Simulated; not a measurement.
# PaNa3F8, a composed functional: a self-consistent calculation at fixed positions

Program: an electronic-structure code (development build), plane waves with its own PAW datasets. The cell is a known structure type with other elements put in, at an estimated volume, with no exact symmetry. It was generated, and needn't be a real material.

## Input

Lengths are in Å, energies in eV and positions fractional. Keys for the starting density, mixing and convergence are left out.

```yaml
crystal:
  lattice:
    - [0.03761608, 5.66233214, 0.05057099]
    - [5.41650829, 0.03761608, -0.0721447]
    - [2.79897703, 2.79956526, -5.41477919]
  atoms:
    - { symbol: Pa, position: [0.961352, 0.985899, 0.016593] }
    - { symbol: Na, position: [0.26017, 0.750761, 0.501315] }
    - { symbol: Na, position: [0.785142, 0.284842, 0.485423] }
    - { symbol: Na, position: [0.542903, 0.527841, 0.986053] }
    - { symbol: F, position: [0.310028, 0.323411, 0.780826] }
    - { symbol: F, position: [0.316939, 0.865281, 0.777717] }
    - { symbol: F, position: [0.915768, 0.927724, 0.704358] }
    - { symbol: F, position: [0.845806, 0.3832, 0.787322] }
    - { symbol: F, position: [0.678702, 0.088462, 0.253829] }
    - { symbol: F, position: [0.648979, 0.655309, 0.226079] }
    - { symbol: F, position: [0.150262, 0.583055, 0.235012] }
    - { symbol: F, position: [0.088485, 0.084744, 0.287954] }
kpoints:
  mp_grid: { grid: [4, 4, 4], shift: [0.5, 0.0, 0.0] }
magnetization:
  spin_polarized: false
scf:
  occupations: { method: fermi_dirac }
  lower_state_search: "off"
hamiltonian:
  pseudopotentials: { kind: paw }
  xc: { exchange: r2scan, correlation: pbesol }
basis:
  ecutwfc: 500
```

## Result

- Free energy: -24653.1397 eV per cell, -2054.4283 eV per atom (its zero depends on the PAW datasets)
- Energy extrapolated to zero smearing: -24653.1397 eV per cell
- Valence electrons: 96
- k-points at the start of the run: 32
- Spin: not polarised

Electrons near each atom are the smooth valence density's integral over a sphere (radii in Å: Pa 1.40, Na 1.40, F 0.96). The spheres may overlap, only waves up to 11 Å⁻¹ are summed, and the values aren't ionic charges.

| Atom | Electrons |
|---|---|
| Pa 1 | 9.72 |
| Na 2 | 8.33 |
| Na 3 | 8.43 |
| Na 4 | 8.41 |
| F 5 | 6.76 |
| F 6 | 6.75 |
| F 7 | 6.75 |
| F 8 | 6.77 |
| F 9 | 6.83 |
| F 10 | 6.82 |
| F 11 | 6.74 |
| F 12 | 6.74 |

Long-wave Fourier components of the smooth valence density, as its integral over the cell times exp(-iG·r), in electrons:

| h k l | d, Å | Re | Im |
|---|---|---|---|
| 0 0 1 | 5.402 | 2.77 | -1.16 |
| 1 0 0 | 5.053 | 9.00 | 2.72 |
| 1 0 1 | 4.977 | 2.63 | 3.00 |
| 0 1 1 | 4.894 | 0.44 | 0.98 |
| 0 1 0 | 4.790 | 3.05 | 1.67 |
| 1 1 1 | 3.941 | 0.26 | 1.67 |
| 1 -1 0 | 3.886 | 1.02 | 4.43 |
| 1 -1 -1 | 3.204 | 14.1 | -0.40 |
| 1 1 2 | 3.194 | 29.4 | -3.17 |
| 1 1 0 | 3.174 | 27.2 | -5.59 |
| 1 -1 1 | 3.108 | 29.2 | -0.98 |
| 1 0 -1 | 3.064 | -11.2 | 2.37 |
| 0 1 2 | 3.036 | 1.64 | -0.34 |
| 1 0 2 | 3.013 | -2.38 | 1.44 |

This state isn't known to be the ground state.
